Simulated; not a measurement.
# Au2, PBE: a self-consistent calculation at fixed positions

Program: an electronic-structure code (development build), plane waves with its own PAW datasets. The system is an isolated atom, molecule or cluster in a periodic box.

## Input

Lengths are in Å, energies in eV and positions fractional. Keys for the starting density, mixing and convergence are left out.

```yaml
crystal:
  lattice:
    - [9.935189, 0.0, 0.0]
    - [0.0, 8.321842, 0.0]
    - [0.0, 0.0, 8.173553]
  atoms:
    - { symbol: Au, position: [0.698833, 0.236044, 0.965724] }
    - { symbol: Au, position: [0.885322, 0.398837, 0.299763] }
kpoints:
  mp_grid: { grid: [1, 1, 1], shift: [0.0, 0.0, 0.0] }
magnetization:
  spin_polarized: false
scf:
  occupations: { method: fermi_dirac }
  lower_state_search: "off"
hamiltonian:
  pseudopotentials: { kind: paw }
  xc: pbe
basis:
  ecutwfc: 420
```

## Result

- Free energy: -26293.4450 eV per cell, -13146.7225 eV per atom (its zero depends on the PAW datasets)
- Energy extrapolated to zero smearing: -26293.4378 eV per cell
- Valence electrons: 38
- k-points at the start of the run: 1
- Spin: not polarised

Electrons near each atom are the smooth valence density's integral over a sphere (radii in Å: Au 1.40). The spheres may overlap, only waves up to 11 Å⁻¹ are summed, and the values aren't ionic charges.

| Atom | Electrons |
|---|---|
| Au 1 | 17.53 |
| Au 2 | 17.53 |

Long-wave Fourier components of the smooth valence density, as its integral over the cell times exp(-iG·r), in electrons:

| h k l | d, Å | Re | Im |
|---|---|---|---|
| 1 0 0 | 9.935 | 7.89 | 29.1 |
| 0 1 0 | 8.322 | -12.7 | -28.2 |
| 0 0 1 | 8.174 | 11.9 | -13.1 |
| 1 1 0 | 6.380 | 12.0 | -9.86 |
| 1 -1 0 | 6.380 | -33.3 | -5.35 |
| 1 0 1 | 6.312 | -1.79 | -0.91 |
| 1 0 -1 | 6.312 | -16.3 | 25.4 |
| 0 1 1 | 5.831 | -0.45 | -0.15 |
| 0 1 -1 | 5.831 | 11.3 | -26.0 |
| 1 1 1 | 5.029 | -0.83 | 17.1 |
| 1 1 -1 | 5.029 | 31.2 | 4.58 |
| 1 -1 1 | 5.029 | -10.7 | 8.57 |
| 1 -1 -1 | 5.029 | -9.71 | -14.9 |
| 2 0 0 | 4.968 | -10.6 | 6.21 |

This state isn't known to be the ground state.
